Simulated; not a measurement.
# Co4Mo2B8, a composed functional: a self-consistent calculation at fixed positions

Program: an electronic-structure code (development build), plane waves with its own PAW datasets. The cell is disordered. It was generated, and needn't be a real material.

## Input

Lengths are in Å, energies in eV and positions fractional. Keys for the starting density, mixing and convergence are left out.

```yaml
crystal:
  lattice:
    - [4.790196, 0.131758, -1.0709]
    - [1.00306, 5.097376, 0.238281]
    - [0.445731, -0.119863, 4.870724]
  atoms:
    - { symbol: Co, position: [0.328815, 0.544489, 0.951323] }
    - { symbol: Co, position: [0.368791, 0.194629, 0.258258] }
    - { symbol: Co, position: [0.769676, 0.615227, 0.953394] }
    - { symbol: Co, position: [0.88883, 0.837986, 0.598017] }
    - { symbol: Mo, position: [0.323219, 0.618375, 0.441388] }
    - { symbol: Mo, position: [0.341345, 0.986265, 0.774169] }
    - { symbol: B, position: [0.562164, 0.834227, 0.20987] }
    - { symbol: B, position: [0.87678, 0.247127, 0.21129] }
    - { symbol: B, position: [0.943963, 0.859975, 0.197757] }
    - { symbol: B, position: [0.062576, 0.296428, 0.936878] }
    - { symbol: B, position: [0.081016, 0.319116, 0.510838] }
    - { symbol: B, position: [0.769306, 0.541225, 0.370807] }
    - { symbol: B, position: [0.751715, 0.075764, 0.890298] }
    - { symbol: B, position: [0.775652, 0.343178, 0.67093] }
kpoints:
  mp_grid: { grid: [4, 4, 4], shift: [0.5, 0.5, 0.5] }
magnetization:
  spin_polarized: false
scf:
  occupations: { method: fermi_dirac }
  lower_state_search: "off"
hamiltonian:
  pseudopotentials: { kind: paw }
  xc: { exchange: rpbe, correlation: pbe }
basis:
  ecutwfc: 420
```

## Result

- Free energy: -31698.8948 eV per cell, -2264.2068 eV per atom (its zero depends on the PAW datasets)
- Energy extrapolated to zero smearing: -31698.7432 eV per cell
- Valence electrons: 120
- k-points at the start of the run: 32
- Spin: not polarised

Electrons near each atom are the smooth valence density's integral over a sphere (radii in Å: Co 1.39, Mo 1.40, B 1.15). The spheres may overlap, only waves up to 11 Å⁻¹ are summed, and the values aren't ionic charges.

| Atom | Electrons |
|---|---|
| Co 1 | 17.37 |
| Co 2 | 17.53 |
| Co 3 | 18.04 |
| Co 4 | 17.45 |
| Mo 5 | 13.36 |
| Mo 6 | 13.23 |
| B 7 | 3.45 |
| B 8 | 3.26 |
| B 9 | 3.17 |
| B 10 | 3.57 |
| B 11 | 3.52 |
| B 12 | 3.65 |
| B 13 | 3.26 |
| B 14 | 3.38 |

Long-wave Fourier components of the smooth valence density, as its integral over the cell times exp(-iG·r), in electrons:

| h k l | d, Å | Re | Im |
|---|---|---|---|
| 0 1 0 | 5.079 | -10.3 | 16.3 |
| 0 0 1 | 4.841 | 7.84 | 5.78 |
| 1 0 0 | 4.759 | -8.51 | -10.9 |
| 1 1 0 | 3.910 | -12.1 | 10.4 |
| 1 0 -1 | 3.659 | -0.08 | -8.54 |
| 0 1 1 | 3.629 | -35.2 | 1.16 |
| 0 1 -1 | 3.392 | 0.62 | -4.72 |
| 1 0 1 | 3.179 | -18.6 | 10.9 |
| 1 -1 0 | 3.156 | 19.5 | -8.19 |
| 1 1 -1 | 3.140 | -9.73 | -17.0 |
| 1 1 1 | 2.952 | -1.02 | -6.08 |
| 1 -1 -1 | 2.823 | 2.01 | 1.56 |
| 0 2 0 | 2.540 | 1.83 | -17.0 |
| 1 -1 1 | 2.494 | -1.41 | -0.28 |

This state isn't known to be the ground state.
